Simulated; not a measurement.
# Fe3Ga, a composed functional: a self-consistent calculation at fixed positions

Program: an electronic-structure code (development build), plane waves with its own PAW datasets. The cell matches entry 1525230 of the Crystallography Open Database, at 0.977 times its volume per atom.

## Input

Lengths are in Å, energies in eV and positions fractional. Keys for the starting density, mixing and convergence are left out.

```yaml
crystal:
  lattice:
    - [3.672944, 0.0, 0.0]
    - [0.0, 3.672944, 0.0]
    - [0.0, 0.0, 3.672944]
  atoms:
    - { symbol: Fe, position: [0.0, 0.5, 0.5] }
    - { symbol: Fe, position: [0.5, 0.0, 0.5] }
    - { symbol: Fe, position: [0.5, 0.5, 0.0] }
    - { symbol: Ga, position: [0.0, 0.0, 0.0] }
kpoints:
  mp_grid: { grid: [5, 5, 5], shift: [0.0, 0.0, 0.0] }
magnetization:
  spin_polarized: false
scf:
  occupations: { method: fermi_dirac }
  lower_state_search: "off"
hamiltonian:
  pseudopotentials: { kind: paw }
  xc: { exchange: rpw86, correlation: lda }
basis:
  ecutwfc: 420
```

## Result

- Free energy: -17446.9926 eV per cell, -4361.7482 eV per atom (its zero depends on the PAW datasets)
- Energy extrapolated to zero smearing: -17446.8100 eV per cell
- Valence electrons: 61
- k-points at the start of the run: 10
- Spin: not polarised

Electrons near each atom are the smooth valence density's integral over a sphere (radii in Å: Fe 1.40, Ga 1.40). The spheres may overlap, only waves up to 11 Å⁻¹ are summed, and the values aren't ionic charges.

| Atom | Electrons |
|---|---|
| Fe 1 | 15.87 |
| Fe 2 | 15.87 |
| Fe 3 | 15.87 |
| Ga 4 | 12.49 |

Long-wave Fourier components of the smooth valence density, as its integral over the cell times exp(-iG·r), in electrons:

| h k l | d, Å | Re | Im |
|---|---|---|---|
| 0 0 1 | 3.673 | -2.66 | 0.00 |
| 0 1 0 | 3.673 | -2.66 | 0.00 |
| 1 0 0 | 3.673 | -2.66 | 0.00 |
| 0 1 1 | 2.597 | -2.10 | 0.00 |
| 0 1 -1 | 2.597 | -2.10 | 0.00 |
| 1 0 1 | 2.597 | -2.10 | 0.00 |
| 1 0 -1 | 2.597 | -2.10 | 0.00 |
| 1 1 0 | 2.597 | -2.10 | 0.00 |
| 1 -1 0 | 2.597 | -2.10 | 0.00 |
| 1 1 1 | 2.121 | 33.9 | 0.00 |
| 1 1 -1 | 2.121 | 33.9 | 0.00 |
| 1 -1 1 | 2.121 | 33.9 | 0.00 |
| 1 -1 -1 | 2.121 | 33.9 | 0.00 |
| 0 0 2 | 1.837 | 29.6 | 0.00 |

This state isn't known to be the ground state.
